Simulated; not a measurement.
# Ce4Se3O4, PBE: a self-consistent calculation at fixed positions

Program: an electronic-structure code (development build), plane waves with its own PAW datasets. The cell matches entry 4305044 of the Crystallography Open Database, at 0.976 times its volume per atom.

## Input

Lengths are in Å, energies in eV and positions fractional. Keys for the starting density, mixing and convergence are left out.

```yaml
crystal:
  lattice:
    - [-8.444544, 0.0, 0.0]
    - [0.0, -4.015317, 0.0]
    - [0.0, 2.007658, 6.43148]
  atoms:
    - { symbol: Ce, position: [0.0, 0.0, 0.0] }
    - { symbol: Ce, position: [0.5, 0.01879, 0.03758] }
    - { symbol: Ce, position: [0.76387, 0.68561, 0.37122] }
    - { symbol: Ce, position: [0.23613, 0.68561, 0.37122] }
    - { symbol: Se, position: [0.64453, 0.35772, 0.71544] }
    - { symbol: Se, position: [0.35547, 0.35772, 0.71544] }
    - { symbol: Se, position: [0.0, 0.31172, 0.62344] }
    - { symbol: O, position: [0.7554, 0.0877, 0.1754] }
    - { symbol: O, position: [0.2446, 0.0877, 0.1754] }
    - { symbol: O, position: [0.0, 0.5861, 0.1722] }
    - { symbol: O, position: [0.5, 0.6179, 0.2358] }
kpoints:
  mp_grid: { grid: [2, 5, 3], shift: [0.5, 0.0, 0.5] }
magnetization:
  spin_polarized: false
scf:
  occupations: { method: fermi_dirac }
  lower_state_search: "off"
hamiltonian:
  pseudopotentials: { kind: paw }
  xc: pbe
basis:
  ecutwfc: 420
```

## Result

- Free energy: -44999.3028 eV per cell, -4090.8457 eV per atom (its zero depends on the PAW datasets)
- Energy extrapolated to zero smearing: -44998.7876 eV per cell
- Valence electrons: 120
- k-points at the start of the run: 8
- Spin: not polarised

Electrons near each atom are the smooth valence density's integral over a sphere (radii in Å: Ce 1.40, Se 1.40, O 0.95). The spheres may overlap, only waves up to 11 Å⁻¹ are summed, and the values aren't ionic charges.

| Atom | Electrons |
|---|---|
| Ce 1 | 9.43 |
| Ce 2 | 9.43 |
| Ce 3 | 9.38 |
| Ce 4 | 9.38 |
| Se 5 | 15.07 |
| Se 6 | 15.07 |
| Se 7 | 15.04 |
| O 8 | 5.71 |
| O 9 | 5.71 |
| O 10 | 5.72 |
| O 11 | 5.68 |

Long-wave Fourier components of the smooth valence density, as its integral over the cell times exp(-iG·r), in electrons:

| h k l | d, Å | Re | Im |
|---|---|---|---|
| 1 0 0 | 8.444 | -1.27 | 0.00 |
| 0 0 1 | 6.431 | -2.81 | 1.94 |
| 1 0 1 | 5.117 | -4.79 | -5.73 |
| 1 0 -1 | 5.117 | -4.79 | 5.73 |
| 2 0 0 | 4.222 | 6.95 | 0.00 |
| 0 1 0 | 3.833 | -12.0 | -19.2 |
| 0 1 -1 | 3.833 | -12.0 | 19.2 |
| 2 0 1 | 3.530 | 10.5 | 9.20 |
| 2 0 -1 | 3.530 | 10.5 | -9.20 |
| 1 1 0 | 3.490 | 3.98 | 0.96 |
| 1 1 -1 | 3.490 | 3.98 | -0.96 |
| 1 -1 0 | 3.490 | 3.98 | -0.96 |
| 1 -1 1 | 3.490 | 3.98 | 0.96 |
| 0 0 2 | 3.216 | -23.9 | -25.4 |

This state isn't known to be the ground state.
